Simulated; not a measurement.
# Ru2Ce2Si2, a composed functional: a self-consistent calculation at fixed positions

Program: an electronic-structure code (development build), plane waves with its own PAW datasets. The cell matches entry 1536468 of the Crystallography Open Database, at 1.037 times its volume per atom.

## Input

Lengths are in Å, energies in eV and positions fractional. Keys for the starting density, mixing and convergence are left out.

```yaml
crystal:
  lattice:
    - [4.24812216, 0.0, 0.0]
    - [0.0, 4.24812216, 0.0]
    - [0.0, 0.0, 6.97797336]
  atoms:
    - { symbol: Ru, position: [0.75, 0.25, 0.0], spin: 2.0 }
    - { symbol: Ru, position: [0.25, 0.75, 0.0], spin: 2.0 }
    - { symbol: Ce, position: [0.25, 0.25, 0.676], spin: 1.0 }
    - { symbol: Ce, position: [0.75, 0.75, 0.324], spin: 1.0 }
    - { symbol: Si, position: [0.25, 0.25, 0.173], spin: 0.0 }
    - { symbol: Si, position: [0.75, 0.75, 0.827], spin: 0.0 }
kpoints:
  mp_grid: { grid: [4, 4, 3], shift: [0, 0, 0] }
magnetization:
  spin_polarized: true
scf:
  occupations: { method: cold, width: 0.2421 }
hamiltonian:
  pseudopotentials: { kind: paw }
  xc:
    exchange: hjs_pbesol
    correlation: pbesol
    exx: { coeff: 0.307, omega: 0.182 }
basis:
  ecutwfc: 420
```

## Result

- Free energy: -25976.6227 eV per cell, -4329.4371 eV per atom (its zero depends on the PAW datasets)
- Energy extrapolated to zero smearing: -25976.6293 eV per cell
- Valence electrons: 64
- k-points at the start of the run: 12
- Spin: collinear
- Total spin moment of the cell: about 3.0 μB

Electrons near each atom are the smooth valence density's integral over a sphere (radii in Å: Ru 1.40, Ce 1.40, Si 1.40). The spheres may overlap, only waves up to 11 Å⁻¹ are summed, and the values aren't ionic charges. The spin moments are the program's own, from other spheres that don't overlap.

| Atom | Electrons | Spin moment, μB |
|---|---|---|
| Ru 1 | 15.44 | 0.01 |
| Ru 2 | 15.44 | 0.01 |
| Ce 3 | 9.31 | 1.13 |
| Ce 4 | 9.31 | 1.13 |
| Si 5 | 3.71 | 0.00 |
| Si 6 | 3.71 | 0.00 |

Long-wave Fourier components of the smooth valence density, as its integral over the cell times exp(-iG·r), in electrons:

| h k l | d, Å | Re | Im |
|---|---|---|---|
| 0 0 1 | 6.978 | 23.4 | 0.00 |
| 0 1 1 | 3.629 | 7.75 | 0.00 |
| 0 1 -1 | 3.629 | -7.75 | 0.00 |
| 1 0 1 | 3.629 | 7.75 | 0.00 |
| 1 0 -1 | 3.629 | -7.75 | 0.00 |
| 0 0 2 | 3.489 | 13.0 | 0.00 |
| 1 1 0 | 3.004 | 8.11 | 0.00 |
| 1 -1 0 | 3.004 | -8.11 | 0.00 |
| 1 1 1 | 2.759 | 20.6 | 0.00 |
| 1 1 -1 | 2.759 | 20.6 | 0.00 |
| 1 -1 1 | 2.759 | -20.6 | 0.00 |
| 1 -1 -1 | 2.759 | -20.6 | 0.00 |
| 0 1 2 | 2.696 | -7.08 | 0.00 |
| 0 1 -2 | 2.696 | 7.08 | 0.00 |

This state isn't known to be the ground state. An open f shell has many self-consistent states, and a run often ends in a higher one.
